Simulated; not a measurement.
# Ba2RuCO2, a composed functional: a self-consistent calculation at fixed positions

Program: an electronic-structure code (development build), plane waves with its own PAW datasets. The cell is a known structure type with other elements put in, at an estimated volume. It was generated, and needn't be a real material.

## Input

Lengths are in Å, energies in eV and positions fractional. Keys for the starting density, mixing and convergence are left out.

```yaml
crystal:
  lattice:
    - [2.00581773, 3.47417495, 0.0]
    - [-2.00581773, 3.47417495, 0.0]
    - [0.0, -2.31611696, 8.95969015]
  atoms:
    - { symbol: Ba, position: [0.255, 0.255, 0.765] }
    - { symbol: Ba, position: [0.745, 0.745, 0.235] }
    - { symbol: Ru, position: [0.5, 0.5, 0.5] }
    - { symbol: C, position: [0.0, 0.0, 0.0] }
    - { symbol: O, position: [0.437, 0.437, 0.311] }
    - { symbol: O, position: [0.563, 0.563, 0.689] }
kpoints:
  mp_grid: { grid: [4, 4, 1], shift: [0, 0, 0] }
magnetization:
  spin_polarized: false
scf:
  occupations: { method: fermi_dirac }
hamiltonian:
  pseudopotentials: { kind: paw }
  xc: { preset: r2scan0, exx: 0.325 }
basis:
  ecutwfc: 500
```

## Result

The hybrid ran on the mesh above. Its free energy and density were then corrected to a 5×5×2 mesh, by adding the change that an r2SCAN run showed between the two meshes.

- Free energy: -19200.2793 eV per cell, -3200.0466 eV per atom (its zero depends on the PAW datasets)
- Valence electrons: 52
- k-points at the start of the run: 7
- Spin: not polarised

Electrons near each atom are the smooth valence density's integral over a sphere (radii in Å: Ba 1.40, Ru 1.40, C 1.06, O 0.95). The spheres may overlap, only waves up to 11 Å⁻¹ are summed, and the values aren't ionic charges.

| Atom | Electrons |
|---|---|
| Ba 1 | 7.50 |
| Ba 2 | 7.50 |
| Ru 3 | 16.39 |
| C 4 | 3.15 |
| O 5 | 5.95 |
| O 6 | 5.95 |

Long-wave Fourier components of the smooth valence density, as its integral over the cell times exp(-iG·r), in electrons:

| h k l | d, Å | Re | Im |
|---|---|---|---|
| 0 0 1 | 8.960 | -13.8 | 0.00 |
| 0 0 2 | 4.480 | -3.39 | 0.00 |
| 0 1 0 | 3.446 | -17.0 | 0.00 |
| 1 0 0 | 3.446 | -17.0 | 0.00 |
| 1 1 -1 | 3.446 | -17.1 | 0.00 |
| 0 1 -1 | 3.364 | 11.4 | 0.00 |
| 1 0 -1 | 3.364 | 11.4 | 0.00 |
| 1 1 0 | 3.364 | 11.4 | 0.00 |
| 0 1 1 | 3.086 | 19.3 | 0.00 |
| 1 0 1 | 3.086 | 19.3 | 0.00 |
| 1 1 -2 | 3.086 | 19.2 | 0.00 |
| 0 0 3 | 2.987 | -1.58 | 0.00 |
| 0 1 -2 | 2.918 | -4.46 | 0.00 |
| 1 0 -2 | 2.918 | -4.46 | 0.00 |

This state isn't known to be the ground state.
